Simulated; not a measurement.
# HgI3, PBE: a self-consistent calculation at fixed positions

Program: an electronic-structure code (development build), plane waves with its own PAW datasets. The system is an isolated atom, molecule or cluster in a periodic box.

## Input

Lengths are in Å, energies in eV and positions fractional. Keys for the starting density, mixing and convergence are left out.

```yaml
crystal:
  lattice:
    - [12.402657, 0.0, 0.0]
    - [0.0, 13.247887, 0.0]
    - [0.0, 0.0, 12.658439]
  atoms:
    - { symbol: Hg, position: [0.485606382, 0.542244122, 0.509044424] }
    - { symbol: I, position: [0.381230396, 0.643092539, 0.626472906] }
    - { symbol: I, position: [0.444069821, 0.356907461, 0.5030481] }
    - { symbol: I, position: [0.618769604, 0.611608197, 0.373527094] }
kpoints:
  mp_grid: { grid: [1, 1, 1], shift: [0.0, 0.0, 0.0] }
magnetization:
  spin_polarized: false
scf:
  occupations: { method: fermi_dirac }
  lower_state_search: "off"
hamiltonian:
  pseudopotentials: { kind: paw }
  xc: pbe
total_charge: 1
basis:
  ecutwfc: 420
```

## Result

- Free energy: -36344.6061 eV per cell, -9086.1515 eV per atom (its zero depends on the PAW datasets)
- Energy extrapolated to zero smearing: -36344.4132 eV per cell
- Valence electrons: 70
- k-points at the start of the run: 1
- Spin: not polarised

Electrons near each atom are the smooth valence density's integral over a sphere (radii in Å: Hg 1.40, I 1.40). The spheres may overlap, only waves up to 11 Å⁻¹ are summed, and the values aren't ionic charges.

| Atom | Electrons |
|---|---|
| Hg 1 | 18.87 |
| I 2 | 15.10 |
| I 3 | 15.01 |
| I 4 | 14.99 |

Long-wave Fourier components of the smooth valence density, as its integral over the cell times exp(-iG·r), in electrons:

| h k l | d, Å | Re | Im |
|---|---|---|---|
| 0 1 0 | 13.248 | -51.3 | 15.5 |
| 0 0 1 | 12.658 | -58.1 | 1.39 |
| 1 0 0 | 12.403 | -58.1 | -7.29 |
| 0 1 1 | 9.152 | 41.6 | -7.99 |
| 0 1 -1 | 9.152 | 44.7 | -8.73 |
| 1 1 0 | 9.054 | 40.9 | -6.31 |
| 1 -1 0 | 9.054 | 45.5 | 13.3 |
| 1 0 1 | 8.859 | 64.6 | 5.72 |
| 1 0 -1 | 8.859 | 34.0 | 8.37 |
| 1 1 1 | 7.364 | -43.7 | 11.4 |
| 1 1 -1 | 7.364 | -25.3 | -9.45 |
| 1 -1 1 | 7.364 | -51.3 | -18.9 |
| 1 -1 -1 | 7.364 | -28.4 | 1.74 |
| 0 2 0 | 6.624 | 11.3 | -23.6 |

This state isn't known to be the ground state.
